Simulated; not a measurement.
# NaAg4Sb3, r2SCANh: a self-consistent calculation at fixed positions

Program: an electronic-structure code (development build), plane waves with its own PAW datasets. The cell is a known structure type with other elements put in, then strained and with its atoms displaced. It was generated, and needn't be a real material.

## Input

Lengths are in Å, energies in eV and positions fractional. Keys for the starting density, mixing and convergence are left out.

```yaml
crystal:
  lattice:
    - [2.316325, 3.975383, 0.029942]
    - [-2.251525, 3.937971, -0.014841]
    - [0.096048, -2.614879, 11.852879]
  atoms:
    - { symbol: Na, position: [0.491773, 0.503251, 0.499497] }
    - { symbol: Ag, position: [0.091121, 0.089253, 0.277512] }
    - { symbol: Ag, position: [0.902065, 0.912819, 0.723973] }
    - { symbol: Ag, position: [0.303546, 0.299927, 0.902315] }
    - { symbol: Ag, position: [0.700148, 0.69307, 0.099013] }
    - { symbol: Sb, position: [0.233894, 0.215029, 0.675147] }
    - { symbol: Sb, position: [0.77512, 0.777545, 0.320268] }
    - { symbol: Sb, position: [0.99962, 0.003168, 0.996102] }
kpoints:
  mp_grid: { grid: [3, 3, 1], shift: [0, 0, 0] }
magnetization:
  spin_polarized: false
scf:
  occupations: { method: methfessel_paxton, width: 0.0652 }
hamiltonian:
  pseudopotentials: { kind: paw }
  xc: r2scanh
basis:
  ecutwfc: 500
```

## Result

The hybrid ran on the mesh above. Its free energy and density were then corrected to a 5×5×2 mesh, by adding the change that an r2SCAN run showed between the two meshes.

- Free energy: -51399.9577 eV per cell, -6424.9947 eV per atom (its zero depends on the PAW datasets)
- Valence electrons: 130
- k-points at the start of the run: 5
- Spin: not polarised

Electrons near each atom are the smooth valence density's integral over a sphere (radii in Å: Na 1.40, Ag 1.40, Sb 1.40). The spheres may overlap, only waves up to 11 Å⁻¹ are summed, and the values aren't ionic charges.

| Atom | Electrons |
|---|---|
| Na 1 | 8.17 |
| Ag 2 | 18.11 |
| Ag 3 | 18.10 |
| Ag 4 | 18.05 |
| Ag 5 | 18.05 |
| Sb 6 | 13.15 |
| Sb 7 | 13.18 |
| Sb 8 | 13.01 |

Long-wave Fourier components of the smooth valence density, as its integral over the cell times exp(-iG·r), in electrons:

| h k l | d, Å | Re | Im |
|---|---|---|---|
| 0 0 1 | 11.856 | 16.9 | 0.04 |
| 0 0 2 | 5.928 | -15.8 | 0.43 |
| 1 0 0 | 3.967 | 21.3 | 0.21 |
| 0 0 3 | 3.952 | 30.6 | 1.53 |
| 1 1 -1 | 3.930 | 22.2 | -0.35 |
| 0 1 0 | 3.897 | 22.8 | -0.34 |
| 1 0 -1 | 3.872 | -14.0 | 1.47 |
| 1 1 0 | 3.865 | -13.5 | 0.08 |
| 0 1 -1 | 3.848 | -15.6 | -1.48 |
| 1 0 1 | 3.661 | 22.9 | -0.04 |
| 1 1 -2 | 3.610 | 23.6 | -1.37 |
| 0 1 1 | 3.573 | 22.2 | 0.87 |
| 1 1 1 | 3.463 | -37.6 | -0.48 |
| 0 1 -2 | 3.461 | -38.8 | -1.49 |

This state isn't known to be the ground state.
